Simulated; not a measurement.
# Sb2SrEuMn2F2, PBE: a self-consistent calculation at fixed positions

Program: an electronic-structure code (development build), plane waves with its own PAW datasets. The cell is a crystal's, with a point defect. It was generated, and needn't be a real material.

## Input

Lengths are in Å, energies in eV and positions fractional. Keys for the starting density, mixing and convergence are left out.

```yaml
crystal:
  lattice:
    - [4.287846, -0.023642, 0.011392]
    - [-0.023642, 4.233011, -0.016525]
    - [0.024929, -0.03616, 9.446755]
  atoms:
    - { symbol: Sb, position: [0.992972, 0.536194, 0.32877] }
    - { symbol: Sb, position: [0.478198, 0.002277, 0.686607] }
    - { symbol: Sr, position: [0.503948, 0.000978, 0.128665] }
    - { symbol: Eu, position: [0.011688, 0.488745, 0.843683] }
    - { symbol: Mn, position: [0.035381, 0.00495, 0.504608] }
    - { symbol: Mn, position: [0.472564, 0.496543, 0.504641] }
    - { symbol: F, position: [0.540678, 0.504196, 0.997402] }
    - { symbol: F, position: [0.017437, 0.0129, 0.007616] }
kpoints:
  mp_grid: { grid: [4, 4, 2], shift: [0.5, 0.5, 0.0] }
magnetization:
  spin_polarized: false
scf:
  occupations: { method: fermi_dirac }
  lower_state_search: "off"
hamiltonian:
  pseudopotentials: { kind: paw }
  xc: pbe
basis:
  ecutwfc: 420
```

## Result

- Free energy: -34692.9546 eV per cell, -4336.6193 eV per atom (its zero depends on the PAW datasets)
- Energy extrapolated to zero smearing: -34692.3640 eV per cell
- Valence electrons: 101
- k-points at the start of the run: 16
- Spin: not polarised

Electrons near each atom are the smooth valence density's integral over a sphere (radii in Å: Sb 1.40, Sr 1.40, Eu 1.40, Mn 1.40, F 0.96). The spheres may overlap, only waves up to 11 Å⁻¹ are summed, and the values aren't ionic charges.

| Atom | Electrons |
|---|---|
| Sb 1 | 13.24 |
| Sb 2 | 13.26 |
| Sr 3 | 8.05 |
| Eu 4 | 14.67 |
| Mn 5 | 14.30 |
| Mn 6 | 14.26 |
| F 7 | 6.71 |
| F 8 | 6.71 |

Long-wave Fourier components of the smooth valence density, as its integral over the cell times exp(-iG·r), in electrons:

| h k l | d, Å | Re | Im |
|---|---|---|---|
| 0 0 1 | 9.446 | -12.3 | 7.80 |
| 0 0 2 | 4.723 | 18.0 | 4.61 |
| 1 0 0 | 4.288 | 6.01 | -5.77 |
| 0 1 0 | 4.233 | -5.56 | 0.47 |
| 1 0 1 | 3.912 | 4.31 | -0.03 |
| 1 0 -1 | 3.897 | -1.07 | 11.1 |
| 0 1 -1 | 3.874 | -4.45 | -5.91 |
| 0 1 1 | 3.852 | 1.39 | 3.34 |
| 1 0 2 | 3.183 | -3.11 | 25.4 |
| 1 0 -2 | 3.166 | -1.53 | -30.2 |
| 0 1 -2 | 3.164 | 3.40 | 27.4 |
| 0 0 3 | 3.149 | -5.81 | -2.64 |
| 0 1 2 | 3.140 | 0.81 | -30.5 |
| 1 -1 0 | 3.029 | -0.35 | -4.13 |

This state isn't known to be the ground state.
